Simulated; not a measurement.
# Ho2S4Rb2, PBE: a self-consistent calculation at fixed positions

Program: an electronic-structure code (development build), plane waves with its own PAW datasets. The cell is strained, with displaced atoms. It was generated, and needn't be a real material.

## Input

Lengths are in Å, energies in eV and positions fractional. Keys for the starting density, mixing and convergence are left out.

```yaml
crystal:
  lattice:
    - [6.303453, 3.497693, -0.093133]
    - [-2.096917, 3.49036, 0.012192]
    - [-0.10145, -2.358925, 7.74837]
  atoms:
    - { symbol: Ho, position: [0.257774, 0.743622, 0.507097] }
    - { symbol: Ho, position: [0.745341, 0.282108, 0.505549] }
    - { symbol: S, position: [0.082149, 0.326883, 0.681113] }
    - { symbol: S, position: [0.64531, 0.844765, 0.70528] }
    - { symbol: S, position: [0.387813, 0.17117, 0.291678] }
    - { symbol: S, position: [0.880514, 0.637942, 0.302623] }
    - { symbol: Rb, position: [0.982941, 0.044625, 0.997731] }
    - { symbol: Rb, position: [0.504072, 0.492851, 0.028878] }
kpoints:
  mp_grid: { grid: [3, 5, 3], shift: [0.5, 0.5, 0.5] }
magnetization:
  spin_polarized: false
scf:
  occupations: { method: fermi_dirac }
  lower_state_search: "off"
hamiltonian:
  pseudopotentials: { kind: paw }
  xc: pbe
basis:
  ecutwfc: 420
```

## Result

- Free energy: -32789.6158 eV per cell, -4098.7020 eV per atom (its zero depends on the PAW datasets)
- Energy extrapolated to zero smearing: -32788.9130 eV per cell
- Valence electrons: 84
- k-points at the start of the run: 23
- Spin: not polarised

Electrons near each atom are the smooth valence density's integral over a sphere (radii in Å: Ho 1.40, S 1.32, Rb 1.40). The spheres may overlap, only waves up to 11 Å⁻¹ are summed, and the values aren't ionic charges.

| Atom | Electrons |
|---|---|
| Ho 1 | 18.77 |
| Ho 2 | 18.91 |
| S 3 | 5.33 |
| S 4 | 5.33 |
| S 5 | 5.31 |
| S 6 | 5.29 |
| Rb 7 | 7.49 |
| Rb 8 | 7.49 |

Long-wave Fourier components of the smooth valence density, as its integral over the cell times exp(-iG·r), in electrons:

| h k l | d, Å | Re | Im |
|---|---|---|---|
| 0 0 1 | 7.737 | -30.1 | -0.03 |
| 1 0 0 | 7.090 | -0.29 | 2.83 |
| 1 0 -1 | 5.764 | 1.59 | -1.98 |
| 1 0 1 | 4.817 | -0.84 | 2.81 |
| 0 1 0 | 3.941 | -4.33 | -2.18 |
| 0 1 -1 | 3.930 | 4.85 | -3.56 |
| 0 0 2 | 3.869 | 29.6 | -4.94 |
| 1 0 -2 | 3.683 | -0.32 | -1.55 |
| 1 -1 0 | 3.563 | -17.6 | -0.64 |
| 2 0 0 | 3.545 | -18.1 | 1.93 |
| 2 0 -1 | 3.465 | 26.4 | 2.37 |
| 1 1 -1 | 3.457 | -19.0 | 1.55 |
| 1 -1 1 | 3.418 | 25.4 | 1.54 |
| 1 1 0 | 3.337 | 26.2 | -3.76 |

This state isn't known to be the ground state.
